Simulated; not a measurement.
# F12Mo2Na2Re, a composed functional: a self-consistent calculation at fixed positions

Program: an electronic-structure code (development build), plane waves with its own PAW datasets. The cell is a crystal's, with a point defect. It was generated, and needn't be a real material.

## Input

Lengths are in Å, energies in eV and positions fractional. Keys for the starting density, mixing and convergence are left out.

```yaml
crystal:
  lattice:
    - [-4.163729, 8.020033, 4.40057]
    - [4.278131, 0.033198, 4.448575]
    - [4.434104, 4.206592, -0.122775]
  atoms:
    - { symbol: F, position: [0.400605, 0.618257, 0.207464] }
    - { symbol: F, position: [0.904508, 0.0944, 0.235962] }
    - { symbol: F, position: [0.107879, 0.905895, 0.196096] }
    - { symbol: F, position: [0.610016, 0.412468, 0.180431] }
    - { symbol: F, position: [0.103711, 0.892563, 0.792343] }
    - { symbol: F, position: [0.618083, 0.397717, 0.773181] }
    - { symbol: F, position: [0.390797, 0.579909, 0.794272] }
    - { symbol: F, position: [0.900932, 0.111539, 0.788904] }
    - { symbol: F, position: [0.114876, 0.30321, 0.778909] }
    - { symbol: F, position: [0.616544, 0.807706, 0.786449] }
    - { symbol: F, position: [0.389186, 0.174512, 0.209126] }
    - { symbol: F, position: [0.88794, 0.690472, 0.220805] }
    - { symbol: Mo, position: [0.000552, 0.998039, 0.006456] }
    - { symbol: Mo, position: [0.486527, 0.495652, 0.017321] }
    - { symbol: Na, position: [0.245234, 0.774582, 0.49001] }
    - { symbol: Na, position: [0.755594, 0.2558, 0.481552] }
    - { symbol: Re, position: [0.642488, 0.916175, 0.281227] }
kpoints:
  mp_grid: { grid: [2, 4, 4], shift: [0.0, 0.5, 0.0] }
magnetization:
  spin_polarized: false
scf:
  occupations: { method: gaussian, width: 0.2203 }
  lower_state_search: "off"
hamiltonian:
  pseudopotentials: { kind: paw }
  xc: { exchange: r2scan, correlation: pbesol }
total_charge: -2
basis:
  ecutwfc: 500
```

## Result

- Free energy: -33545.8327 eV per cell, -1973.2843 eV per atom (its zero depends on the PAW datasets)
- Energy extrapolated to zero smearing: -33545.6735 eV per cell
- Valence electrons: 147
- k-points at the start of the run: 16
- Spin: not polarised

Electrons near each atom are the smooth valence density's integral over a sphere (radii in Å: F 0.96, Mo 1.40, Na 1.40, Re 1.40). The spheres may overlap, only waves up to 11 Å⁻¹ are summed, and the values aren't ionic charges.

| Atom | Electrons |
|---|---|
| F 1 | 6.91 |
| F 2 | 6.86 |
| F 3 | 7.00 |
| F 4 | 6.94 |
| F 5 | 6.87 |
| F 6 | 6.76 |
| F 7 | 6.92 |
| F 8 | 6.93 |
| F 9 | 6.83 |
| F 10 | 6.76 |
| F 11 | 6.82 |
| F 12 | 6.82 |
| Mo 13 | 15.38 |
| Mo 14 | 15.04 |
| Na 15 | 8.18 |
| Na 16 | 8.21 |
| Re 17 | 13.20 |

Long-wave Fourier components of the smooth valence density, as its integral over the cell times exp(-iG·r), in electrons:

| h k l | d, Å | Re | Im |
|---|---|---|---|
| 1 0 0 | 9.708 | -7.52 | 10.2 |
| 0 1 0 | 5.346 | 12.0 | 6.17 |
| 0 1 1 | 5.234 | 4.49 | -12.3 |
| 0 0 1 | 5.143 | 22.5 | -14.1 |
| 1 0 1 | 5.122 | 9.08 | 4.45 |
| 1 1 1 | 4.957 | 29.8 | 10.0 |
| 1 -1 0 | 4.896 | 27.0 | 10.0 |
| 2 0 0 | 4.854 | 19.4 | -10.7 |
| 1 1 0 | 4.495 | 52.3 | 1.20 |
| 1 -1 -1 | 4.323 | 51.3 | -4.38 |
| 1 0 -1 | 4.127 | -8.60 | -10.7 |
| 2 0 1 | 4.095 | 52.9 | 2.04 |
| 2 1 1 | 3.889 | -7.64 | -1.23 |
| 2 -1 0 | 3.789 | -6.65 | -8.78 |

This state isn't known to be the ground state.
